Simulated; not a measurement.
# Tl8Rb2Au2, a composed functional: a self-consistent calculation at fixed positions

Program: an electronic-structure code (development build), plane waves with its own PAW datasets. The cell is a known structure type with other elements put in, at an estimated volume, with no exact symmetry. It was generated, and needn't be a real material.

## Input

Lengths are in Å, energies in eV and positions fractional. Keys for the starting density, mixing and convergence are left out.

```yaml
crystal:
  lattice:
    - [-0.11596835, 6.19017199, 0.06150511]
    - [1.45549679, -3.05786181, 6.34940421]
    - [10.0150429, -0.1917744, 0.0266448]
  atoms:
    - { symbol: Tl, position: [0.326174, 0.043109, 0.141136] }
    - { symbol: Tl, position: [0.780819, 0.965802, 0.354483] }
    - { symbol: Tl, position: [0.710826, 0.964687, 0.855846] }
    - { symbol: Tl, position: [0.204187, 0.032761, 0.646797] }
    - { symbol: Rb, position: [0.71853, 0.499634, 0.74522] }
    - { symbol: Rb, position: [0.276108, 0.511983, 0.244402] }
    - { symbol: Tl, position: [0.165709, 0.366129, 0.941352] }
    - { symbol: Tl, position: [0.289927, 0.615564, 0.570561] }
    - { symbol: Tl, position: [0.826546, 0.630324, 0.069488] }
    - { symbol: Tl, position: [0.691546, 0.373503, 0.43418] }
    - { symbol: Au, position: [0.996326, 0.010831, 0.998074] }
    - { symbol: Au, position: [0.517734, 0.016348, 0.503462] }
kpoints:
  mp_grid: { grid: [3, 3, 2], shift: [0.5, 0.5, 0.5] }
magnetization:
  spin_polarized: false
scf:
  occupations: { method: fermi_dirac }
  lower_state_search: "off"
hamiltonian:
  pseudopotentials: { kind: paw }
  xc:
    exchange: { pbe: { weight: 1.0, kappa: 0.941, mu: 0.2183 } }
    correlation: { pbe: { weight: 1.0, beta: 0.0882 } }
basis:
  ecutwfc: 420
```

## Result

- Free energy: -124260.8657 eV per cell, -10355.0721 eV per atom (its zero depends on the PAW datasets)
- Energy extrapolated to zero smearing: -124260.7722 eV per cell
- Valence electrons: 160
- k-points at the start of the run: 9
- Spin: not polarised

Electrons near each atom are the smooth valence density's integral over a sphere (radii in Å: Tl 1.40, Rb 1.40, Au 1.40). The spheres may overlap, only waves up to 11 Å⁻¹ are summed, and the values aren't ionic charges.

| Atom | Electrons |
|---|---|
| Tl 1 | 11.40 |
| Tl 2 | 11.36 |
| Tl 3 | 11.66 |
| Tl 4 | 11.32 |
| Rb 5 | 7.49 |
| Rb 6 | 7.50 |
| Tl 7 | 11.57 |
| Tl 8 | 11.32 |
| Tl 9 | 11.41 |
| Tl 10 | 11.52 |
| Au 11 | 18.81 |
| Au 12 | 18.40 |

Long-wave Fourier components of the smooth valence density, as its integral over the cell times exp(-iG·r), in electrons:

| h k l | d, Å | Re | Im |
|---|---|---|---|
| 0 0 1 | 9.771 | 0.73 | 0.38 |
| 0 1 0 | 6.375 | 31.4 | -3.49 |
| 0 1 1 | 5.965 | 1.18 | 1.32 |
| 1 0 0 | 5.610 | -0.97 | 3.16 |
| 1 -1 0 | 5.522 | 6.07 | 2.22 |
| 1 -1 -1 | 5.102 | 42.5 | 0.09 |
| 1 0 1 | 4.992 | 41.8 | 0.83 |
| 0 0 2 | 4.886 | 35.8 | -2.51 |
| 0 1 -1 | 4.877 | 0.84 | -0.51 |
| 1 0 -1 | 4.748 | 34.7 | -3.66 |
| 1 -1 1 | 4.559 | 33.6 | 3.87 |
| 0 1 2 | 4.362 | 26.2 | -2.50 |
| 1 -1 -2 | 3.923 | 27.6 | -0.41 |
| 1 0 2 | 3.795 | -28.2 | 2.48 |

This state isn't known to be the ground state.
